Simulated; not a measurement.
# K2P2CaMn, r2SCAN: a self-consistent calculation at fixed positions

Program: an electronic-structure code (development build), plane waves with its own PAW datasets. The cell is a crystal's, with a point defect. It was generated, and needn't be a real material.

## Input

Lengths are in Å, energies in eV and positions fractional. Keys for the starting density, mixing and convergence are left out.

```yaml
crystal:
  lattice:
    - [4.35495, -0.078769, -0.004033]
    - [-0.078769, 4.318988, -0.070878]
    - [-0.007254, -0.127481, 7.801216]
  atoms:
    - { symbol: K, position: [0.002476, 0.495745, 0.646602] }
    - { symbol: K, position: [0.505191, 0.005843, 0.354605] }
    - { symbol: P, position: [0.996175, 0.504845, 0.182689] }
    - { symbol: P, position: [0.502624, 0.004458, 0.820008] }
    - { symbol: Ca, position: [0.005146, 0.991864, 0.9957] }
    - { symbol: Mn, position: [0.502011, 0.492345, 0.008026] }
kpoints:
  mp_grid: { grid: [4, 4, 3], shift: [0.5, 0.5, 0.0] }
magnetization:
  spin_polarized: false
scf:
  occupations: { method: methfessel_paxton, width: 0.0152 }
  lower_state_search: "off"
hamiltonian:
  pseudopotentials: { kind: paw }
  xc: r2scan
basis:
  ecutwfc: 500
```

## Result

- Free energy: -10329.8823 eV per cell, -1721.6471 eV per atom (its zero depends on the PAW datasets)
- Energy extrapolated to zero smearing: -10329.8823 eV per cell
- Valence electrons: 53
- k-points at the start of the run: 24
- Spin: not polarised

Electrons near each atom are the smooth valence density's integral over a sphere (radii in Å: K 1.40, P 1.39, Ca 1.40, Mn 1.40). The spheres may overlap, only waves up to 11 Å⁻¹ are summed, and the values aren't ionic charges.

| Atom | Electrons |
|---|---|
| K 1 | 7.86 |
| K 2 | 7.87 |
| P 3 | 4.57 |
| P 4 | 4.56 |
| Ca 5 | 8.85 |
| Mn 6 | 14.26 |

Long-wave Fourier components of the smooth valence density, as its integral over the cell times exp(-iG·r), in electrons:

| h k l | d, Å | Re | Im |
|---|---|---|---|
| 0 0 1 | 7.798 | 17.1 | -0.45 |
| 1 0 0 | 4.353 | -5.04 | 0.17 |
| 0 1 0 | 4.315 | -5.02 | -0.63 |
| 0 0 2 | 3.899 | 11.5 | -0.72 |
| 0 1 -1 | 3.829 | -5.08 | 3.65 |
| 1 0 -1 | 3.805 | -5.29 | -5.27 |
| 1 0 1 | 3.796 | -4.76 | 5.10 |
| 0 1 1 | 3.724 | -4.93 | -3.67 |
| 1 -1 0 | 3.122 | 2.01 | -1.07 |
| 1 1 0 | 3.010 | 2.30 | 0.86 |
| 0 1 -2 | 2.941 | -4.60 | -13.7 |
| 1 -1 1 | 2.920 | 20.1 | -1.62 |
| 1 0 -2 | 2.908 | -4.56 | 10.6 |
| 1 0 2 | 2.900 | -4.94 | -10.8 |

This state isn't known to be the ground state.
